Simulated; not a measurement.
# Bi4Pb2Br4S4, PBE: a self-consistent calculation at fixed positions

Program: an electronic-structure code (development build), plane waves with its own PAW datasets. The cell is a known structure type with other elements put in, then strained and with its atoms displaced. It was generated, and needn't be a real material.

## Input

Lengths are in Å, energies in eV and positions fractional. Keys for the starting density, mixing and convergence are left out.

```yaml
crystal:
  lattice:
    - [4.32384, -0.055536, -0.002066]
    - [-2.210016, 3.638711, -0.03529]
    - [-2.190967, 0.967225, 26.012469]
  atoms:
    - { symbol: Bi, position: [0.937493, 0.061141, 0.806663] }
    - { symbol: Bi, position: [0.07918, 0.931231, 0.190238] }
    - { symbol: Bi, position: [0.138737, 0.830209, 0.435338] }
    - { symbol: Bi, position: [0.835551, 0.154448, 0.565987] }
    - { symbol: Pb, position: [0.650804, 0.367286, 0.938043] }
    - { symbol: Pb, position: [0.356501, 0.651191, 0.0636] }
    - { symbol: Br, position: [0.598449, 0.416351, 0.741528] }
    - { symbol: Br, position: [0.436743, 0.607207, 0.25762] }
    - { symbol: Br, position: [0.805409, 0.220161, 0.369979] }
    - { symbol: Br, position: [0.199143, 0.805573, 0.627094] }
    - { symbol: S, position: [0.298636, 0.716428, 0.871972] }
    - { symbol: S, position: [0.719003, 0.284057, 0.127585] }
    - { symbol: S, position: [0.992853, 0.012639, 0.99917] }
    - { symbol: S, position: [0.507252, 0.508571, 0.499437] }
kpoints:
  mp_grid: { grid: [5, 5, 1], shift: [0.0, 0.0, 0.0] }
magnetization:
  spin_polarized: false
scf:
  occupations: { method: fermi_dirac }
  lower_state_search: "off"
hamiltonian:
  pseudopotentials: { kind: paw }
  xc: pbe
basis:
  ecutwfc: 420
```

## Result

- Free energy: -88144.1494 eV per cell, -6296.0107 eV per atom (its zero depends on the PAW datasets)
- Energy extrapolated to zero smearing: -88144.0027 eV per cell
- Valence electrons: 140
- k-points at the start of the run: 13
- Spin: not polarised

Electrons near each atom are the smooth valence density's integral over a sphere (radii in Å: Bi 1.40, Pb 1.40, Br 1.40, S 1.32). The spheres may overlap, only waves up to 11 Å⁻¹ are summed, and the values aren't ionic charges.

| Atom | Electrons |
|---|---|
| Bi 1 | 12.60 |
| Bi 2 | 12.60 |
| Bi 3 | 12.63 |
| Bi 4 | 12.65 |
| Pb 5 | 11.88 |
| Pb 6 | 11.88 |
| Br 7 | 6.03 |
| Br 8 | 6.02 |
| Br 9 | 6.04 |
| Br 10 | 6.06 |
| S 11 | 5.19 |
| S 12 | 5.22 |
| S 13 | 5.25 |
| S 14 | 5.17 |

Long-wave Fourier components of the smooth valence density, as its integral over the cell times exp(-iG·r), in electrons:

| h k l | d, Å | Re | Im |
|---|---|---|---|
| 0 0 1 | 26.020 | 6.96 | 0.01 |
| 0 0 2 | 13.010 | 14.3 | -0.74 |
| 0 0 3 | 8.673 | -20.3 | -0.46 |
| 0 0 4 | 6.505 | 0.62 | -0.05 |
| 0 0 5 | 5.204 | 22.6 | 1.35 |
| 0 0 6 | 4.337 | -16.7 | 1.69 |
| 1 -1 -1 | 3.746 | 12.9 | -0.59 |
| 1 -1 0 | 3.738 | -1.50 | -1.07 |
| 0 0 7 | 3.717 | -6.67 | -0.88 |
| 1 -1 -2 | 3.678 | -20.5 | -0.88 |
| 1 0 0 | 3.661 | 11.3 | 1.34 |
| 1 -1 1 | 3.656 | 1.39 | 1.74 |
| 1 0 -1 | 3.654 | 3.27 | -1.08 |
| 0 1 0 | 3.609 | 10.2 | 1.71 |

This state isn't known to be the ground state.
